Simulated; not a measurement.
# Yb2Au6, PBE: a self-consistent calculation at fixed positions

Program: an electronic-structure code (development build), plane waves with its own PAW datasets. The cell matches entry 1510516 of the Crystallography Open Database, at 1.004 times its volume per atom.

## Input

Lengths are in Å, energies in eV and positions fractional. Keys for the starting density, mixing and convergence are left out.

```yaml
crystal:
  lattice:
    - [5.98714964, 0.0, 0.0]
    - [0.0, 4.93389187, 0.0]
    - [0.0, 0.0, 5.08307002]
  atoms:
    - { symbol: Yb, position: [0.0, 0.0, 0.655], spin: -0.7 }
    - { symbol: Yb, position: [0.5, 0.5, 0.345], spin: -0.7 }
    - { symbol: Au, position: [0.25, 0.0, 0.155], spin: 0.6 }
    - { symbol: Au, position: [0.75, 0.0, 0.155], spin: 0.6 }
    - { symbol: Au, position: [0.75, 0.5, 0.845], spin: 0.6 }
    - { symbol: Au, position: [0.25, 0.5, 0.845], spin: 0.6 }
    - { symbol: Au, position: [0.0, 0.5, 0.345], spin: 0.6 }
    - { symbol: Au, position: [0.5, 0.0, 0.655], spin: 0.6 }
kpoints:
  mp_grid: { grid: [3, 4, 4], shift: [0.0, 0.5, 0.5] }
magnetization:
  spin_polarized: true
scf:
  occupations: { method: fermi_dirac, width: 0.0403 }
hamiltonian:
  pseudopotentials: { kind: paw }
  xc: pbe
basis:
  ecutwfc: 420
```

## Result

- Free energy: -106490.4843 eV per cell, -13311.3105 eV per atom (its zero depends on the PAW datasets)
- Valence electrons: 162
- Spin: collinear
- Total spin moment of the cell: about -0.1 μB

Electrons near each atom are the smooth valence density's integral over a sphere (radii in Å: Yb 1.40, Au 1.40). The spheres may overlap, only waves up to 11 Å⁻¹ are summed, and the values aren't ionic charges. The spin moments are the program's own, from other spheres that don't overlap.

| Atom | Electrons | Spin moment, μB |
|---|---|---|
| Yb 1 | 22.18 | -0.06 |
| Yb 2 | 22.18 | -0.06 |
| Au 3 | 17.89 | 0.00 |
| Au 4 | 17.89 | 0.00 |
| Au 5 | 17.89 | 0.00 |
| Au 6 | 17.89 | 0.00 |
| Au 7 | 17.89 | 0.00 |
| Au 8 | 17.89 | 0.00 |

Long-wave Fourier components of the smooth valence density, as its integral over the cell times exp(-iG·r), in electrons:

| h k l | d, Å | Re | Im |
|---|---|---|---|
| 0 0 1 | 5.083 | -5.26 | 0.00 |
| 1 0 1 | 3.875 | 0.00 | 7.66 |
| 1 0 -1 | 3.875 | 0.00 | -7.66 |
| 1 1 0 | 3.808 | 9.27 | 0.00 |
| 1 -1 0 | 3.808 | 9.27 | 0.00 |
| 0 1 1 | 3.540 | 0.00 | 7.58 |
| 0 1 -1 | 3.540 | 0.00 | -7.58 |
| 1 1 1 | 3.047 | -5.25 | 0.00 |
| 1 1 -1 | 3.047 | -5.25 | 0.00 |
| 1 -1 1 | 3.047 | -5.25 | 0.00 |
| 1 -1 -1 | 3.047 | -5.25 | 0.00 |
| 2 0 0 | 2.994 | 9.50 | 0.00 |
| 2 0 1 | 2.579 | -50.6 | 0.00 |
| 2 0 -1 | 2.579 | -50.6 | 0.00 |

This state isn't known to be the ground state.
